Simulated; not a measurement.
# Ir2Cr4S8, a composed functional: a self-consistent calculation at fixed positions

Program: an electronic-structure code (development build), plane waves with its own PAW datasets. The cell is a known structure type with other elements put in, then strained and with its atoms displaced. It was generated, and needn't be a real material.

## Input

Lengths are in Å, energies in eV and positions fractional. Keys for the starting density, mixing and convergence are left out.

```yaml
crystal:
  lattice:
    - [-0.049651, 4.955721, 5.035836]
    - [4.983331, -0.098453, 5.084638]
    - [5.04662, 5.067811, -0.161742]
  atoms:
    - { symbol: Ir, position: [0.122699, 0.162237, 0.087683] }
    - { symbol: Ir, position: [0.874874, 0.865658, 0.874805] }
    - { symbol: Cr, position: [0.509604, 0.476443, 0.518066] }
    - { symbol: Cr, position: [0.020434, 0.523202, 0.433824] }
    - { symbol: Cr, position: [0.501332, 0.451667, 0.007684] }
    - { symbol: Cr, position: [0.524224, 5.7e-05, 0.481914] }
    - { symbol: S, position: [0.281032, 0.283552, 0.245782] }
    - { symbol: S, position: [0.259071, 0.783885, 0.724166] }
    - { symbol: S, position: [0.285087, 0.24274, 0.725335] }
    - { symbol: S, position: [0.766405, 0.302178, 0.696942] }
    - { symbol: S, position: [0.733861, 0.26769, 0.291717] }
    - { symbol: S, position: [0.72186, 0.719709, 0.72572] }
    - { symbol: S, position: [0.238645, 0.771116, 0.211405] }
    - { symbol: S, position: [0.737356, 0.709954, 0.295241] }
kpoints:
  mp_grid: { grid: [3, 3, 3], shift: [0.0, 0.5, 0.0] }
magnetization:
  spin_polarized: false
scf:
  occupations: { method: fermi_dirac }
  lower_state_search: "off"
hamiltonian:
  pseudopotentials: { kind: paw }
  xc: { exchange: r2scan, correlation: pbesol }
basis:
  ecutwfc: 500
```

## Result

- Free energy: -44738.0277 eV per cell, -3195.5734 eV per atom (its zero depends on the PAW datasets)
- Energy extrapolated to zero smearing: -44737.7428 eV per cell
- Valence electrons: 138
- k-points at the start of the run: 14
- Spin: not polarised

Electrons near each atom are the smooth valence density's integral over a sphere (radii in Å: Ir 1.40, Cr 1.40, S 1.32). The spheres may overlap, only waves up to 11 Å⁻¹ are summed, and the values aren't ionic charges.

| Atom | Electrons |
|---|---|
| Ir 1 | 16.05 |
| Ir 2 | 15.74 |
| Cr 3 | 13.58 |
| Cr 4 | 13.59 |
| Cr 5 | 13.42 |
| Cr 6 | 13.36 |
| S 7 | 5.77 |
| S 8 | 5.43 |
| S 9 | 5.59 |
| S 10 | 5.46 |
| S 11 | 5.56 |
| S 12 | 5.39 |
| S 13 | 5.37 |
| S 14 | 5.55 |

Long-wave Fourier components of the smooth valence density, as its integral over the cell times exp(-iG·r), in electrons:

| h k l | d, Å | Re | Im |
|---|---|---|---|
| 0 0 1 | 5.994 | -5.94 | -2.80 |
| 0 1 0 | 5.896 | -9.82 | -5.17 |
| 1 0 0 | 5.822 | -6.94 | 1.38 |
| 1 1 1 | 5.747 | 7.48 | 4.25 |
| 1 1 0 | 5.137 | -3.40 | 5.94 |
| 1 0 1 | 5.058 | 4.13 | -9.37 |
| 0 1 1 | 5.039 | -0.28 | 1.66 |
| 0 1 -1 | 3.681 | 21.9 | -9.40 |
| 1 0 -1 | 3.638 | 24.4 | -2.96 |
| 1 1 2 | 3.573 | -21.3 | -9.28 |
| 1 -1 0 | 3.566 | 22.0 | -6.03 |
| 1 2 1 | 3.558 | -22.1 | -3.09 |
| 2 1 1 | 3.532 | -23.2 | -2.82 |
| 1 1 -1 | 3.144 | 24.4 | -7.98 |

This state isn't known to be the ground state.
